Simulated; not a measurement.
# HfZn, LDA with spin-orbit coupling: a self-consistent calculation at fixed positions

Program: an electronic-structure code (development build), plane waves with its own PAW datasets. The cell is a known structure type with other elements put in, at an estimated volume. It was generated, and needn't be a real material.

## Input

Lengths are in Å, energies in eV and positions fractional. Keys for the starting density, mixing and convergence are left out.

```yaml
crystal:
  lattice:
    - [3.267801, 0.0, 0.0]
    - [0.0, 3.267801, 0.0]
    - [0.0, 0.0, 3.267801]
  atoms:
    - { symbol: Hf, position: [0.5, 0.5, 0.5] }
    - { symbol: Zn, position: [0.0, 0.0, 0.0] }
kpoints:
  mp_grid: { grid: [6, 6, 6], shift: [0.0, 0.0, 0.0] }
magnetization:
  noncollinear: true
  spin_orbit: true
scf:
  occupations: { method: fermi_dirac }
hamiltonian:
  pseudopotentials: { kind: paw_fr }
  xc: lda
basis:
  ecutwfc: 420
```

## Result

- Free energy: -18741.4449 eV per cell, -9370.7224 eV per atom (its zero depends on the PAW datasets)
- Energy extrapolated to zero smearing: -18741.4331 eV per cell
- Valence electrons: 38
- k-points at the start of the run: 20
- Spin: spinor wavefunctions, with every site's spin moment under 0.01 μB

Electrons near each atom are the smooth valence density's integral over a sphere (radii in Å: Hf 1.40, Zn 1.40). The spheres may overlap, only waves up to 11 Å⁻¹ are summed, and the values aren't ionic charges.

| Atom | Electrons |
|---|---|
| Hf 1 | 24.03 |
| Zn 2 | 11.53 |

Long-wave Fourier components of the smooth valence density, as its integral over the cell times exp(-iG·r), in electrons:

| h k l | d, Å | Re | Im |
|---|---|---|---|
| 0 0 1 | 3.268 | -9.47 | 0.00 |
| 0 1 0 | 3.268 | -9.47 | 0.00 |
| 1 0 0 | 3.268 | -9.47 | 0.00 |
| 0 1 1 | 2.311 | 21.2 | 0.00 |
| 0 1 -1 | 2.311 | 21.2 | 0.00 |
| 1 0 1 | 2.311 | 21.2 | 0.00 |
| 1 0 -1 | 2.311 | 21.2 | 0.00 |
| 1 1 0 | 2.311 | 21.2 | 0.00 |
| 1 -1 0 | 2.311 | 21.2 | 0.00 |
| 1 1 1 | 1.887 | -5.33 | 0.00 |
| 1 1 -1 | 1.887 | -5.33 | 0.00 |
| 1 -1 1 | 1.887 | -5.33 | 0.00 |
| 1 -1 -1 | 1.887 | -5.33 | 0.00 |
| 0 0 2 | 1.634 | 14.5 | 0.00 |

This state isn't known to be the ground state.
